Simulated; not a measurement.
# HgN2Cl2Sc3SnB, a composed functional: a self-consistent calculation at fixed positions

Program: an electronic-structure code (development build), plane waves with its own PAW datasets. The cell is a stack of two films. It was generated, and needn't be a real material.

## Input

Lengths are in Å, energies in eV and positions fractional. Keys for the starting density, mixing and convergence are left out.

```yaml
crystal:
  lattice:
    - [4.480713, 0.134535, 0.16462]
    - [-0.160748, -5.20436, -0.052107]
    - [0.406886, 0.107789, 10.508016]
  atoms:
    - { symbol: Hg, position: [0.471119, 0.017547, 0.273361] }
    - { symbol: "N", position: [0.549889, 0.679001, 0.426371] }
    - { symbol: "N", position: [0.55238, 0.16821, 0.140251] }
    - { symbol: Cl, position: [0.019035, 0.229947, 0.434545] }
    - { symbol: Cl, position: [0.089688, 0.728117, 0.12309] }
    - { symbol: Sc, position: [0.838387, 0.253979, 0.667281] }
    - { symbol: Sc, position: [0.330922, 0.75096, 0.677404] }
    - { symbol: Sc, position: [0.793675, 0.715958, 0.876279] }
    - { symbol: Sn, position: [0.22759, 0.268129, 0.85814] }
    - { symbol: B, position: [0.806181, 0.802914, 0.668066] }
kpoints:
  mp_grid: { grid: [4, 4, 2], shift: [0.5, 0.5, 0.0] }
magnetization:
  spin_polarized: false
scf:
  occupations: { method: cold, width: 0.1364 }
  lower_state_search: "off"
hamiltonian:
  pseudopotentials: { kind: paw }
  xc: { exchange: { b88: 0.51, slater: 0.49 }, correlation: pbe }
basis:
  ecutwfc: 420
```

## Result

- Free energy: -28899.0387 eV per cell, -2889.9039 eV per atom (its zero depends on the PAW datasets)
- Energy extrapolated to zero smearing: -28899.0354 eV per cell
- Valence electrons: 94
- k-points at the start of the run: 16
- Spin: not polarised

Electrons near each atom are the smooth valence density's integral over a sphere (radii in Å: Hg 1.40, N 1.02, Cl 1.28, Sc 1.40, Sn 1.40, B 1.15). The spheres may overlap, only waves up to 11 Å⁻¹ are summed, and the values aren't ionic charges.

| Atom | Electrons |
|---|---|
| Hg 1 | 19.27 |
| N 2 | 4.17 |
| N 3 | 4.99 |
| Cl 4 | 6.10 |
| Cl 5 | 6.06 |
| Sc 6 | 9.53 |
| Sc 7 | 9.65 |
| Sc 8 | 9.41 |
| Sn 9 | 12.22 |
| B 10 | 2.70 |

Long-wave Fourier components of the smooth valence density, as its integral over the cell times exp(-iG·r), in electrons:

| h k l | d, Å | Re | Im |
|---|---|---|---|
| 0 0 1 | 10.485 | -0.81 | 6.10 |
| 0 0 2 | 5.242 | -23.8 | 5.86 |
| 0 1 0 | 5.197 | 14.2 | -2.19 |
| 0 1 -1 | 4.688 | -2.03 | 19.3 |
| 0 1 1 | 4.625 | -3.57 | -16.5 |
| 1 0 0 | 4.465 | -9.06 | -4.30 |
| 1 0 1 | 4.223 | 1.45 | 14.6 |
| 1 0 -1 | 4.002 | 5.26 | -21.2 |
| 0 1 -2 | 3.722 | -19.9 | 2.69 |
| 0 1 2 | 3.660 | -9.19 | 0.46 |
| 1 0 2 | 3.531 | 17.2 | 2.56 |
| 0 0 3 | 3.495 | 0.18 | 7.05 |
| 1 -1 0 | 3.491 | -10.6 | 3.00 |
| 1 -1 1 | 3.384 | -1.10 | 3.91 |

This state isn't known to be the ground state.
